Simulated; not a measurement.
# AsLa, r2SCAN with spin-orbit coupling: a self-consistent calculation at fixed positions

Program: an electronic-structure code (development build), plane waves with its own PAW datasets. The cell is a known structure type with other elements put in, then strained and with its atoms displaced. It was generated, and needn't be a real material.

## Input

Lengths are in Å, energies in eV and positions fractional. Keys for the starting density, mixing and convergence are left out.

```yaml
crystal:
  lattice:
    - [2.05493, 3.607666, 0.022483]
    - [-2.004652, 3.578638, -0.012677]
    - [0.014791, -2.390354, 3.628086]
  atoms:
    - { symbol: As, position: [0.032795, 0.992721, 0.010141] }
    - { symbol: La, position: [0.491575, 0.503152, 0.486705] }
kpoints:
  mp_grid: { grid: [5, 5, 5], shift: [0.5, 0.0, 0.0] }
magnetization:
  noncollinear: true
  spin_orbit: true
scf:
  occupations: { method: fermi_dirac }
hamiltonian:
  pseudopotentials: { kind: paw_fr }
  xc: r2scan
basis:
  ecutwfc: 500
```

## Result

- Free energy: -11115.6400 eV per cell, -5557.8200 eV per atom (its zero depends on the PAW datasets)
- Energy extrapolated to zero smearing: -11115.6388 eV per cell
- Valence electrons: 26
- k-points at the start of the run: 63
- Spin: spinor wavefunctions, with every site's spin moment under 0.01 μB

Electrons near each atom are the smooth valence density's integral over a sphere (radii in Å: As 1.40, La 1.40). The spheres may overlap, only waves up to 11 Å⁻¹ are summed, and the values aren't ionic charges.

| Atom | Electrons |
|---|---|
| As 1 | 14.35 |
| La 2 | 8.25 |

Long-wave Fourier components of the smooth valence density, as its integral over the cell times exp(-iG·r), in electrons:

| h k l | d, Å | Re | Im |
|---|---|---|---|
| 0 0 1 | 3.631 | 6.14 | -1.18 |
| 1 1 -1 | 3.409 | 6.10 | -0.82 |
| 1 0 0 | 3.397 | 5.92 | -2.53 |
| 0 1 0 | 3.330 | 6.13 | 0.59 |
| 1 1 0 | 3.003 | 14.1 | -1.52 |
| 0 1 -1 | 2.971 | 13.9 | 0.72 |
| 1 0 -1 | 2.955 | 13.8 | -1.56 |
| 1 0 1 | 2.179 | 9.35 | -1.80 |
| 1 1 -2 | 2.168 | 9.54 | -0.50 |
| 0 1 1 | 2.138 | 9.38 | -0.02 |
| 2 1 -1 | 2.076 | 8.66 | -2.19 |
| 1 2 -1 | 2.050 | 8.81 | -0.48 |
| 1 -1 0 | 2.029 | 8.47 | -1.68 |
| 1 1 1 | 1.865 | 5.30 | -1.59 |

This state isn't known to be the ground state.
